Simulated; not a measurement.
# HgF, a composed functional: a self-consistent calculation at fixed positions

Program: an electronic-structure code (development build), plane waves with its own PAW datasets. The cell is a known structure type with other elements put in, at an estimated volume. It was generated, and needn't be a real material.

## Input

Lengths are in Å, energies in eV and positions fractional. Keys for the starting density, mixing and convergence are left out.

```yaml
crystal:
  lattice:
    - [0.0, 2.722633, 2.722633]
    - [2.722633, 0.0, 2.722633]
    - [2.722633, 2.722633, 0.0]
  atoms:
    - { symbol: Hg, position: [0.0, 0.0, 0.0] }
    - { symbol: F, position: [0.5, 0.5, 0.5] }
kpoints:
  mp_grid: { grid: [6, 6, 6], shift: [0.0, 0.0, 0.0] }
magnetization:
  spin_polarized: false
scf:
  occupations: { method: fermi_dirac }
  lower_state_search: "off"
hamiltonian:
  pseudopotentials: { kind: paw }
  xc: { exchange: r2scan, correlation: pbe }
basis:
  ecutwfc: 500
```

## Result

- Free energy: -14634.5205 eV per cell, -7317.2602 eV per atom (its zero depends on the PAW datasets)
- Energy extrapolated to zero smearing: -14634.4970 eV per cell
- Valence electrons: 27
- k-points at the start of the run: 16
- Spin: not polarised

Electrons near each atom are the smooth valence density's integral over a sphere (radii in Å: Hg 1.40, F 0.96). The spheres may overlap, only waves up to 11 Å⁻¹ are summed, and the values aren't ionic charges.

| Atom | Electrons |
|---|---|
| Hg 1 | 18.27 |
| F 2 | 6.62 |

Long-wave Fourier components of the smooth valence density, as its integral over the cell times exp(-iG·r), in electrons:

| h k l | d, Å | Re | Im |
|---|---|---|---|
| 0 0 1 | 3.144 | 7.34 | 0.00 |
| 0 1 0 | 3.144 | 7.34 | 0.00 |
| 1 0 0 | 3.144 | 7.34 | 0.00 |
| 1 1 1 | 3.144 | 7.34 | 0.00 |
| 0 1 1 | 2.723 | 16.7 | 0.00 |
| 1 0 1 | 2.723 | 16.7 | 0.00 |
| 1 1 0 | 2.723 | 16.7 | 0.00 |
| 0 1 -1 | 1.925 | 11.2 | 0.00 |
| 1 0 -1 | 1.925 | 11.2 | 0.00 |
| 1 1 2 | 1.925 | 11.2 | 0.00 |
| 1 2 1 | 1.925 | 11.2 | 0.00 |
| 1 -1 0 | 1.925 | 11.2 | 0.00 |
| 2 1 1 | 1.925 | 11.2 | 0.00 |
| 0 1 2 | 1.642 | 2.41 | 0.00 |

This state isn't known to be the ground state.
